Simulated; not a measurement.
# Ge8Mn6ScLa2Au2, PBE: a self-consistent calculation at fixed positions

Program: an electronic-structure code (development build), plane waves with its own PAW datasets. The cell is a stack of two films. It was generated, and needn't be a real material.

## Input

Lengths are in Å, energies in eV and positions fractional. Keys for the starting density, mixing and convergence are left out.

```yaml
crystal:
  lattice:
    - [4.811014, 0.218711, -0.098287]
    - [-0.369022, -7.887983, 0.099392]
    - [-0.188678, -0.113083, 9.504113]
  atoms:
    - { symbol: Ge, position: [0.896683, 0.082457, 0.082863] }
    - { symbol: Ge, position: [0.886309, 0.746016, 0.081233] }
    - { symbol: Mn, position: [0.393499, 0.16504, 0.086565] }
    - { symbol: Mn, position: [0.133011, 0.161894, 0.338919] }
    - { symbol: Mn, position: [0.643742, 0.164726, 0.344085] }
    - { symbol: Mn, position: [0.615999, 0.649585, 0.343505] }
    - { symbol: Mn, position: [0.137242, 0.650875, 0.342995] }
    - { symbol: Mn, position: [0.377842, 0.658604, 0.081972] }
    - { symbol: Sc, position: [0.889198, 0.408835, 0.088058] }
    - { symbol: Ge, position: [0.886834, 0.916863, 0.435389] }
    - { symbol: Ge, position: [0.388649, 0.902874, 0.249802] }
    - { symbol: Ge, position: [0.888263, 0.410926, 0.427471] }
    - { symbol: Ge, position: [0.384531, 0.407104, 0.257281] }
    - { symbol: La, position: [0.189245, 0.618124, 0.631909] }
    - { symbol: La, position: [0.181117, 0.103293, 0.636712] }
    - { symbol: Au, position: [0.687245, 0.361606, 0.768666] }
    - { symbol: Au, position: [0.182323, 0.868821, 0.890431] }
    - { symbol: Ge, position: [0.690169, 0.832755, 0.769705] }
    - { symbol: Ge, position: [0.187418, 0.333774, 0.89448] }
kpoints:
  mp_grid: { grid: [4, 3, 2], shift: [0.0, 0.0, 0.0] }
magnetization:
  spin_polarized: false
scf:
  occupations: { method: fermi_dirac }
  lower_state_search: "off"
hamiltonian:
  pseudopotentials: { kind: paw }
  xc: pbe
basis:
  ecutwfc: 420
```

## Result

- Free energy: -98686.2128 eV per cell, -5194.0112 eV per atom (its zero depends on the PAW datasets)
- Energy extrapolated to zero smearing: -98685.8394 eV per cell
- Valence electrons: 273
- k-points at the start of the run: 14
- Spin: not polarised

Electrons near each atom are the smooth valence density's integral over a sphere (radii in Å: Ge 1.40, Mn 1.40, Sc 1.40, La 1.40, Au 1.40). The spheres may overlap, only waves up to 11 Å⁻¹ are summed, and the values aren't ionic charges.

| Atom | Electrons |
|---|---|
| Ge 1 | 13.05 |
| Ge 2 | 13.13 |
| Mn 3 | 14.67 |
| Mn 4 | 14.99 |
| Mn 5 | 14.90 |
| Mn 6 | 14.92 |
| Mn 7 | 15.01 |
| Mn 8 | 14.58 |
| Sc 9 | 9.72 |
| Ge 10 | 13.17 |
| Ge 11 | 13.18 |
| Ge 12 | 13.31 |
| Ge 13 | 13.46 |
| La 14 | 8.29 |
| La 15 | 8.31 |
| Au 16 | 17.79 |
| Au 17 | 17.98 |
| Ge 18 | 12.76 |
| Ge 19 | 13.03 |

Long-wave Fourier components of the smooth valence density, as its integral over the cell times exp(-iG·r), in electrons:

| h k l | d, Å | Re | Im |
|---|---|---|---|
| 0 0 1 | 9.496 | 15.6 | -53.7 |
| 0 1 0 | 7.862 | 1.37 | -0.36 |
| 0 1 1 | 6.122 | 5.35 | 2.69 |
| 0 1 -1 | 5.992 | 7.29 | 2.20 |
| 1 0 0 | 4.793 | 11.4 | -9.90 |
| 0 0 2 | 4.748 | -22.4 | 35.1 |
| 1 0 -1 | 4.347 | 1.46 | -26.6 |
| 1 -1 0 | 4.269 | 3.91 | -5.23 |
| 1 0 1 | 4.214 | -14.9 | -10.0 |
| 0 1 2 | 4.104 | 8.73 | 1.54 |
| 0 1 -2 | 4.026 | 4.41 | 5.45 |
| 1 -1 -1 | 3.963 | -5.94 | -4.96 |
| 1 1 0 | 3.936 | 10.6 | -2.80 |
| 0 2 0 | 3.931 | -25.5 | 7.20 |

This state isn't known to be the ground state.
